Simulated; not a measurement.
# DyO6ReBa2, PBE: a self-consistent calculation at fixed positions

Program: an electronic-structure code (development build), plane waves with its own PAW datasets. The cell is disordered. It was generated, and needn't be a real material.

## Input

Lengths are in Å, energies in eV and positions fractional. Keys for the starting density, mixing and convergence are left out.

```yaml
crystal:
  lattice:
    - [3.907989, 1.248013, -3.023472]
    - [-1.057721, 6.328778, 1.070327]
    - [1.606111, -0.443941, 4.475246]
  atoms:
    - { symbol: Dy, position: [0.740058, 0.632252, 0.950054] }
    - { symbol: O, position: [0.283588, 0.521895, 0.678202] }
    - { symbol: O, position: [0.288263, 0.790666, 0.714669] }
    - { symbol: O, position: [0.140425, 0.377343, 0.388043] }
    - { symbol: O, position: [0.942622, 0.860409, 0.388974] }
    - { symbol: O, position: [0.533124, 0.979364, 0.849441] }
    - { symbol: O, position: [0.214472, 0.687306, 0.996826] }
    - { symbol: Re, position: [0.51544, 0.815224, 0.377454] }
    - { symbol: Ba, position: [0.040426, 0.066586, 0.9847] }
    - { symbol: Ba, position: [0.636953, 0.277426, 0.361475] }
kpoints:
  mp_grid: { grid: [4, 3, 4], shift: [0.0, 0.0, 0.5] }
magnetization:
  spin_polarized: false
scf:
  occupations: { method: fermi_dirac }
  lower_state_search: "off"
hamiltonian:
  pseudopotentials: { kind: paw }
  xc: pbe
basis:
  ecutwfc: 420
```

## Result

- Free energy: -36761.7884 eV per cell, -3676.1788 eV per atom (its zero depends on the PAW datasets)
- Energy extrapolated to zero smearing: -36761.3898 eV per cell
- Valence electrons: 91
- k-points at the start of the run: 24
- Spin: not polarised

Electrons near each atom are the smooth valence density's integral over a sphere (radii in Å: Dy 1.40, O 0.95, Re 1.40, Ba 1.40). The spheres may overlap, only waves up to 11 Å⁻¹ are summed, and the values aren't ionic charges.

| Atom | Electrons |
|---|---|
| Dy 1 | 18.12 |
| O 2 | 5.47 |
| O 3 | 5.53 |
| O 4 | 5.53 |
| O 5 | 5.55 |
| O 6 | 5.54 |
| O 7 | 5.60 |
| Re 8 | 13.56 |
| Ba 9 | 7.57 |
| Ba 10 | 7.50 |

Long-wave Fourier components of the smooth valence density, as its integral over the cell times exp(-iG·r), in electrons:

| h k l | d, Å | Re | Im |
|---|---|---|---|
| 0 1 0 | 6.504 | -2.15 | 27.0 |
| 1 0 0 | 4.826 | -8.61 | 3.84 |
| 0 0 1 | 4.522 | 5.79 | 0.17 |
| 1 0 -1 | 4.003 | 0.46 | 11.4 |
| 1 1 0 | 3.913 | -5.45 | -9.25 |
| 1 -1 0 | 3.839 | 0.96 | 7.28 |
| 0 1 1 | 3.739 | -10.0 | 4.38 |
| 0 1 -1 | 3.687 | 1.71 | 11.7 |
| 1 1 -1 | 3.414 | -3.36 | -11.3 |
| 1 -1 -1 | 3.404 | 5.80 | -10.8 |
| 0 2 0 | 3.252 | -7.14 | -0.61 |
| 1 0 1 | 2.872 | 7.62 | 6.63 |
| 1 2 0 | 2.722 | 13.0 | -3.80 |
| 1 -2 0 | 2.672 | -6.51 | 1.20 |

This state isn't known to be the ground state.
